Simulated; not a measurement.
# C4Nd2, PBE: a self-consistent calculation at fixed positions

Program: an electronic-structure code (development build), plane waves with its own PAW datasets. The cell is a known structure type with other elements put in, at an estimated volume. It was generated, and needn't be a real material.

## Input

Lengths are in Å, energies in eV and positions fractional. Keys for the starting density, mixing and convergence are left out.

```yaml
crystal:
  lattice:
    - [3.65732729, 3.65732729, 0.0]
    - [5.48599094, 1.82866365, -3.11638896]
    - [1.82866365, 5.48599094, -3.11638896]
  atoms:
    - { symbol: C, position: [0.276, 0.112, 0.112] }
    - { symbol: C, position: [0.776, 0.612, 0.612] }
    - { symbol: C, position: [0.224, 0.388, 0.388] }
    - { symbol: C, position: [0.724, 0.888, 0.888] }
    - { symbol: Nd, position: [0.0, 0.0, 0.0] }
    - { symbol: Nd, position: [0.5, 0.5, 0.5] }
kpoints:
  mp_grid: { grid: [7, 5, 5], shift: [0.5, 0.5, 0.5] }
magnetization:
  spin_polarized: true
scf:
  occupations: { method: fermi_dirac }
hamiltonian:
  pseudopotentials: { kind: paw }
  xc: pbe
basis:
  ecutwfc: 420
```

## Result

- Free energy: -15665.8079 eV per cell, -2610.9680 eV per atom (its zero depends on the PAW datasets)
- Energy extrapolated to zero smearing: -15665.6797 eV per cell
- Valence electrons: 44
- k-points at the start of the run: 54
- Spin: collinear
- Total spin moment of the cell: about 6.2 μB

Electrons near each atom are the smooth valence density's integral over a sphere (radii in Å: C 1.06, Nd 1.40). The spheres may overlap, only waves up to 11 Å⁻¹ are summed, and the values aren't ionic charges. The spin moments are the program's own, from other spheres that don't overlap.

| Atom | Electrons | Spin moment, μB |
|---|---|---|
| C 1 | 4.06 | -0.01 |
| C 2 | 4.06 | -0.01 |
| C 3 | 4.06 | -0.01 |
| C 4 | 4.06 | -0.01 |
| Nd 5 | 11.67 | 2.86 |
| Nd 6 | 11.67 | 2.86 |

Long-wave Fourier components of the smooth valence density, as its integral over the cell times exp(-iG·r), in electrons:

| h k l | d, Å | Re | Im |
|---|---|---|---|
| 1 2 1 | 3.154 | 6.43 | 0.00 |
| 1 1 0 | 3.154 | 6.43 | 0.00 |
| 1 1 2 | 3.154 | 6.43 | 0.00 |
| 1 0 1 | 3.154 | 6.43 | 0.00 |
| 0 1 1 | 3.116 | 14.9 | 0.00 |
| 2 2 2 | 2.586 | 18.7 | 0.00 |
| 0 1 -1 | 2.586 | 18.7 | 0.00 |
| 2 3 3 | 1.990 | 6.91 | 0.00 |
| 0 0 2 | 1.990 | 6.91 | 0.00 |
| 0 2 0 | 1.990 | 6.91 | 0.00 |
| 2 1 1 | 1.990 | 6.91 | 0.00 |
| 2 3 1 | 1.829 | 8.68 | 0.00 |
| 2 1 3 | 1.829 | 8.68 | 0.00 |
| 1 3 2 | 1.806 | 6.42 | 0.00 |

This state isn't known to be the ground state. An open f shell has many self-consistent states, and a run often ends in a higher one.
